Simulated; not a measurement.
# F6RbBr, PBE: a self-consistent calculation at fixed positions

Program: an electronic-structure code (development build), plane waves with its own PAW datasets. The cell is a known structure type with other elements put in, then strained and with its atoms displaced. It was generated, and needn't be a real material.

## Input

Lengths are in Å, energies in eV and positions fractional. Keys for the starting density, mixing and convergence are left out.

```yaml
crystal:
  lattice:
    - [5.258329, 0.027246, 0.115308]
    - [-0.568277, 5.336774, -0.056422]
    - [-0.485175, -0.727868, 5.159885]
  atoms:
    - { symbol: F, position: [0.097417, 0.801801, 0.712609] }
    - { symbol: F, position: [0.72008, 0.064491, 0.815273] }
    - { symbol: F, position: [0.800173, 0.720054, 0.091555] }
    - { symbol: F, position: [0.927139, 0.219653, 0.278768] }
    - { symbol: F, position: [0.285626, 0.936744, 0.183003] }
    - { symbol: F, position: [0.24427, 0.313932, 0.894301] }
    - { symbol: Rb, position: [0.48749, 0.520643, 0.509536] }
    - { symbol: Br, position: [0.019154, 0.007345, 0.982968] }
kpoints:
  mp_grid: { grid: [4, 4, 4], shift: [0.0, 0.0, 0.5] }
magnetization:
  spin_polarized: false
scf:
  occupations: { method: fermi_dirac }
  lower_state_search: "off"
hamiltonian:
  pseudopotentials: { kind: paw }
  xc: pbe
basis:
  ecutwfc: 420
```

## Result

- Free energy: -10895.7530 eV per cell, -1361.9691 eV per atom (its zero depends on the PAW datasets)
- Energy extrapolated to zero smearing: -10895.7530 eV per cell
- Valence electrons: 58
- k-points at the start of the run: 32
- Spin: not polarised

Electrons near each atom are the smooth valence density's integral over a sphere (radii in Å: F 0.96, Rb 1.40, Br 1.40). The spheres may overlap, only waves up to 11 Å⁻¹ are summed, and the values aren't ionic charges.

| Atom | Electrons |
|---|---|
| F 1 | 6.72 |
| F 2 | 6.69 |
| F 3 | 6.60 |
| F 4 | 6.65 |
| F 5 | 6.70 |
| F 6 | 6.61 |
| Rb 7 | 7.43 |
| Br 8 | 7.35 |

Long-wave Fourier components of the smooth valence density, as its integral over the cell times exp(-iG·r), in electrons:

| h k l | d, Å | Re | Im |
|---|---|---|---|
| 0 1 0 | 5.282 | 9.52 | 0.68 |
| 1 0 0 | 5.213 | 8.73 | -2.17 |
| 0 0 1 | 5.163 | 11.2 | 1.25 |
| 0 1 -1 | 3.998 | 10.5 | -0.50 |
| 1 -1 0 | 3.938 | 9.53 | 0.75 |
| 1 0 -1 | 3.839 | 5.19 | 1.59 |
| 1 0 1 | 3.518 | 8.70 | -0.85 |
| 1 1 0 | 3.518 | 7.14 | 0.83 |
| 0 1 1 | 3.447 | 8.32 | -0.53 |
| 1 -1 1 | 3.200 | 3.49 | -0.21 |
| 1 1 -1 | 3.146 | 6.82 | 0.36 |
| 1 -1 -1 | 3.067 | 5.07 | -2.20 |
| 1 1 1 | 2.716 | -27.4 | 3.20 |
| 0 2 0 | 2.641 | -4.74 | 1.83 |

This state isn't known to be the ground state.
